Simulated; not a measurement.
# N2Br2H8, PBE: a self-consistent calculation at fixed positions

Program: an electronic-structure code (development build), plane waves with its own PAW datasets. The cell is a slab in vacuum. It was generated, and needn't be a real material.

## Input

Lengths are in Å, energies in eV and positions fractional. Keys for the starting density, mixing and convergence are left out.

```yaml
crystal:
  lattice:
    - [4.10054, 0.0, 0.0]
    - [-0.023048, 6.013752, 0.0]
    - [0.0, 0.0, 14.386334]
  atoms:
    - { symbol: "N", position: [0.048918, 0.997677, 0.22799] }
    - { symbol: "N", position: [0.993708, 0.487762, 0.027203] }
    - { symbol: Br, position: [0.480453, 0.004378, 0.02767] }
    - { symbol: Br, position: [0.567888, 0.518348, 0.225054] }
    - { symbol: H, position: [0.162204, 0.009968, 0.294147] }
    - { symbol: H, position: [0.156218, 0.357504, 0.029982] }
    - { symbol: H, position: [0.184946, 0.997833, 0.171692] }
    - { symbol: H, position: [0.150725, 0.649872, 0.027575] }
    - { symbol: H, position: [0.891838, 0.50402, 0.370268] }
    - { symbol: H, position: [0.870891, 0.862206, 0.23622] }
    - { symbol: H, position: [0.863294, 0.500653, 0.08712] }
    - { symbol: H, position: [0.835669, 0.160814, 0.220923] }
kpoints:
  mp_grid: { grid: [5, 3, 1], shift: [0.0, 0.0, 0.0] }
magnetization:
  spin_polarized: false
scf:
  occupations: { method: fermi_dirac }
  lower_state_search: "off"
hamiltonian:
  pseudopotentials: { kind: paw }
  xc: pbe
basis:
  ecutwfc: 420
```

## Result

- Free energy: -6460.8839 eV per cell, -538.4070 eV per atom (its zero depends on the PAW datasets)
- Energy extrapolated to zero smearing: -6460.7826 eV per cell
- Valence electrons: 32
- k-points at the start of the run: 8
- Spin: not polarised

Electrons near each atom are the smooth valence density's integral over a sphere (radii in Å: N 1.02, Br 1.40, H 0.66). The spheres may overlap, only waves up to 11 Å⁻¹ are summed, and the values aren't ionic charges.

| Atom | Electrons |
|---|---|
| N 1 | 5.39 |
| N 2 | 5.23 |
| Br 3 | 5.93 |
| Br 4 | 5.91 |
| H 5 | 0.86 |
| H 6 | 0.93 |
| H 7 | 1.00 |
| H 8 | 0.73 |
| H 9 | 0.43 |
| H 10 | 0.81 |
| H 11 | 0.97 |
| H 12 | 0.55 |

Long-wave Fourier components of the smooth valence density, as its integral over the cell times exp(-iG·r), in electrons:

| h k l | d, Å | Re | Im |
|---|---|---|---|
| 0 0 1 | 14.386 | 15.9 | -18.6 |
| 0 0 2 | 7.193 | -0.85 | -7.96 |
| 0 1 0 | 6.014 | -0.31 | 0.15 |
| 0 1 1 | 5.548 | 0.49 | -0.71 |
| 0 1 -1 | 5.548 | -0.55 | -0.14 |
| 0 0 3 | 4.795 | 5.23 | 3.63 |
| 0 1 2 | 4.614 | -2.00 | -1.24 |
| 0 1 -2 | 4.614 | -1.83 | -0.64 |
| 1 0 0 | 4.101 | 2.97 | 0.00 |
| 1 0 1 | 3.943 | 1.53 | -3.26 |
| 1 0 -1 | 3.943 | -0.04 | 0.95 |
| 0 1 3 | 3.749 | -2.20 | 2.20 |
| 0 1 -3 | 3.749 | -0.91 | -3.07 |
| 0 0 4 | 3.597 | 13.2 | -1.51 |

This state isn't known to be the ground state.
